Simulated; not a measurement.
# Pr6In2O2, r2SCAN: a self-consistent calculation at fixed positions

Program: an electronic-structure code (development build), plane waves with its own PAW datasets. The cell is strained, with displaced atoms. It was generated, and needn't be a real material.

## Input

Lengths are in Å, energies in eV and positions fractional. Keys for the starting density, mixing and convergence are left out.

```yaml
crystal:
  lattice:
    - [4.887803, 0.001827, -4.887244]
    - [-0.000974, 4.883585, -0.002801]
    - [4.888028, -0.003776, 4.887469]
  atoms:
    - { symbol: Pr, position: [0.253255, 0.488092, 0.767044] }
    - { symbol: Pr, position: [0.757094, 0.48716, 0.252585] }
    - { symbol: Pr, position: [0.994906, 0.995712, 0.491641] }
    - { symbol: Pr, position: [0.488642, 0.024951, 0.991172] }
    - { symbol: Pr, position: [0.250813, 0.502089, 0.245083] }
    - { symbol: Pr, position: [0.743597, 0.51162, 0.766011] }
    - { symbol: In, position: [0.000883, 0.006172, 0.001523] }
    - { symbol: In, position: [0.494852, 0.003845, 0.508305] }
    - { symbol: O, position: [0.9962, 0.508759, 0.505765] }
    - { symbol: O, position: [0.491723, 0.489392, 0.996753] }
kpoints:
  mp_grid: { grid: [3, 4, 3], shift: [0.0, 0.5, 0.0] }
magnetization:
  spin_polarized: false
scf:
  occupations: { method: methfessel_paxton, width: 0.1081 }
hamiltonian:
  pseudopotentials: { kind: paw }
  xc: r2scan
basis:
  ecutwfc: 500
```

## Result

- Free energy: -54054.8257 eV per cell, -5405.4826 eV per atom (its zero depends on the PAW datasets)
- Energy extrapolated to zero smearing: -54054.8267 eV per cell
- Valence electrons: 116
- k-points at the start of the run: 18
- Spin: not polarised

Electrons near each atom are the smooth valence density's integral over a sphere (radii in Å: Pr 1.40, In 1.40, O 0.95). The spheres may overlap, only waves up to 11 Å⁻¹ are summed, and the values aren't ionic charges.

| Atom | Electrons |
|---|---|
| Pr 1 | 10.55 |
| Pr 2 | 10.51 |
| Pr 3 | 10.50 |
| Pr 4 | 10.57 |
| Pr 5 | 10.53 |
| Pr 6 | 10.52 |
| In 7 | 11.57 |
| In 8 | 11.54 |
| O 9 | 5.72 |
| O 10 | 5.79 |

Long-wave Fourier components of the smooth valence density, as its integral over the cell times exp(-iG·r), in electrons:

| h k l | d, Å | Re | Im |
|---|---|---|---|
| 0 0 1 | 6.912 | 2.45 | 0.74 |
| 1 0 0 | 6.912 | -0.20 | -1.05 |
| 1 0 1 | 4.888 | -7.97 | -4.06 |
| 1 0 -1 | 4.887 | -8.09 | 0.91 |
| 0 1 0 | 4.884 | -8.03 | -2.57 |
| 0 1 -1 | 3.991 | -1.39 | -2.42 |
| 1 1 0 | 3.990 | -0.31 | 1.42 |
| 1 -1 0 | 3.987 | 0.81 | -2.36 |
| 0 1 1 | 3.986 | -2.23 | -1.98 |
| 1 1 -1 | 3.457 | 13.2 | 2.90 |
| 0 0 2 | 3.456 | 13.5 | 2.80 |
| 2 0 0 | 3.456 | 13.2 | 2.97 |
| 1 -1 1 | 3.455 | 13.8 | 0.85 |
| 1 1 1 | 3.454 | 13.2 | -1.54 |

This state isn't known to be the ground state.
